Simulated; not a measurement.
# In4Se6, PBE: a self-consistent calculation at fixed positions

Program: an electronic-structure code (development build), plane waves with its own PAW datasets. The cell is a known structure type with other elements put in, at an estimated volume. It was generated, and needn't be a real material.

## Input

Lengths are in Å, energies in eV and positions fractional. Keys for the starting density, mixing and convergence are left out.

```yaml
crystal:
  lattice:
    - [6.786762, 0.0, 0.0]
    - [-3.393381, 5.877516, 0.0]
    - [-3.393381, 1.959172, 6.058196]
  atoms:
    - { symbol: In, position: [0.355, 0.645, 0.065] }
    - { symbol: In, position: [0.145, 0.855, 0.435] }
    - { symbol: In, position: [0.645, 0.355, 0.935] }
    - { symbol: In, position: [0.855, 0.145, 0.565] }
    - { symbol: Se, position: [0.56, 0.75, 0.75] }
    - { symbol: Se, position: [0.25, 0.06, 0.75] }
    - { symbol: Se, position: [0.94, 0.44, 0.75] }
    - { symbol: Se, position: [0.44, 0.25, 0.25] }
    - { symbol: Se, position: [0.75, 0.94, 0.25] }
    - { symbol: Se, position: [0.06, 0.56, 0.25] }
kpoints:
  mp_grid: { grid: [3, 3, 3], shift: [0.0, 0.0, 0.0] }
magnetization:
  spin_polarized: false
scf:
  occupations: { method: fermi_dirac }
  lower_state_search: "off"
hamiltonian:
  pseudopotentials: { kind: paw }
  xc: pbe
basis:
  ecutwfc: 420
```

## Result

- Free energy: -55209.8397 eV per cell, -5520.9840 eV per atom (its zero depends on the PAW datasets)
- Energy extrapolated to zero smearing: -55209.8237 eV per cell
- Valence electrons: 148
- k-points at the start of the run: 6
- Spin: not polarised

Electrons near each atom are the smooth valence density's integral over a sphere (radii in Å: In 1.40, Se 1.40). The spheres may overlap, only waves up to 11 Å⁻¹ are summed, and the values aren't ionic charges.

| Atom | Electrons |
|---|---|
| In 1 | 11.47 |
| In 2 | 11.47 |
| In 3 | 11.47 |
| In 4 | 11.47 |
| Se 5 | 15.11 |
| Se 6 | 15.11 |
| Se 7 | 15.11 |
| Se 8 | 15.11 |
| Se 9 | 15.11 |
| Se 10 | 15.11 |

Long-wave Fourier components of the smooth valence density, as the integral over the cell of the density times exp(-iG·r), in electrons:

| h k l | d, Å | Re | Im |
|---|---|---|---|
| 1 0 -1 | 4.935 | -17.3 | 0.00 |
| 0 1 1 | 4.935 | -17.3 | 0.00 |
| 1 -1 0 | 4.935 | -17.3 | 0.00 |
| 0 1 -1 | 3.595 | -23.7 | 0.00 |
| 1 0 1 | 3.595 | -23.7 | 0.00 |
| 1 -1 -2 | 3.595 | -23.7 | 0.00 |
| 2 -1 -1 | 3.393 | -1.30 | 0.00 |
| 1 1 0 | 3.393 | -1.30 | 0.00 |
| 1 -2 -1 | 3.393 | -1.30 | 0.00 |
| 0 0 2 | 3.029 | -44.9 | 0.00 |
| 2 -1 -2 | 2.961 | 55.1 | 0.00 |
| 1 1 1 | 2.961 | 55.1 | 0.00 |
| 1 1 -1 | 2.961 | -55.1 | 0.00 |
| 1 -2 0 | 2.961 | 55.1 | 0.00 |

This state isn't known to be the ground state.
